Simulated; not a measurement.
# Se6Al4, PBE: a self-consistent calculation at fixed positions

Program: an electronic-structure code (development build), plane waves with its own PAW datasets. The cell is strained, with displaced atoms. It was generated, and needn't be a real material.

## Input

Lengths are in Å, energies in eV and positions fractional. Keys for the starting density, mixing and convergence are left out.

```yaml
crystal:
  lattice:
    - [0.00171, 6.471421, 0.057482]
    - [5.714254, -3.234227, -0.047859]
    - [3.72068, -0.052574, -6.242873]
  atoms:
    - { symbol: Se, position: [0.753942, 0.349691, 0.007832] }
    - { symbol: Se, position: [0.591772, 0.326305, 0.508901] }
    - { symbol: Se, position: [0.076199, 0.030242, 0.960918] }
    - { symbol: Se, position: [0.887521, 0.985607, 0.503912] }
    - { symbol: Se, position: [0.422942, 0.681949, 0.980168] }
    - { symbol: Se, position: [0.263827, 0.692299, 0.563476] }
    - { symbol: Al, position: [0.493043, 0.108654, 0.853177] }
    - { symbol: Al, position: [0.637065, 0.146983, 0.310329] }
    - { symbol: Al, position: [0.126458, 0.383387, 0.919022] }
    - { symbol: Al, position: [0.30263, 0.454289, 0.366932] }
kpoints:
  mp_grid: { grid: [4, 4, 3], shift: [0.0, 0.5, 0.5] }
magnetization:
  spin_polarized: false
scf:
  occupations: { method: fermi_dirac, width: 0.1403 }
  lower_state_search: "off"
hamiltonian:
  pseudopotentials: { kind: paw }
  xc: pbe
basis:
  ecutwfc: 420
```

## Result

- Free energy: -34966.9261 eV per cell, -3496.6926 eV per atom (its zero depends on the PAW datasets)
- Energy extrapolated to zero smearing: -34966.9225 eV per cell
- Valence electrons: 108
- k-points at the start of the run: 24
- Spin: not polarised

Electrons near each atom are the smooth valence density's integral over a sphere (radii in Å: Se 1.40, Al 1.40). The spheres may overlap, only waves up to 11 Å⁻¹ are summed, and the values aren't ionic charges.

| Atom | Electrons |
|---|---|
| Se 1 | 15.56 |
| Se 2 | 15.36 |
| Se 3 | 15.26 |
| Se 4 | 15.00 |
| Se 5 | 15.36 |
| Se 6 | 15.20 |
| Al 7 | 2.52 |
| Al 8 | 3.09 |
| Al 9 | 3.05 |
| Al 10 | 2.01 |

Long-wave Fourier components of the smooth valence density, as its integral over the cell times exp(-iG·r), in electrons:

| h k l | d, Å | Re | Im |
|---|---|---|---|
| 0 0 1 | 6.230 | 1.23 | 10.6 |
| 0 1 1 | 5.448 | -9.30 | -1.32 |
| 1 0 0 | 5.423 | -3.77 | 2.16 |
| 1 -1 0 | 5.376 | -3.25 | 4.23 |
| 0 1 0 | 4.899 | 1.97 | -2.92 |
| 1 -1 -1 | 4.843 | 3.58 | 3.16 |
| 1 0 1 | 4.780 | 11.1 | -2.04 |
| 1 0 -1 | 3.633 | -4.91 | -3.35 |
| 0 1 2 | 3.598 | 7.25 | 5.39 |
| 1 -1 1 | 3.578 | -0.49 | 1.11 |
| 1 1 1 | 3.284 | -0.93 | -31.3 |
| 1 -2 -1 | 3.283 | 7.36 | -35.1 |
| 2 -1 0 | 3.235 | 37.9 | 2.42 |
| 0 1 -1 | 3.144 | 2.05 | -3.02 |

This state isn't known to be the ground state.
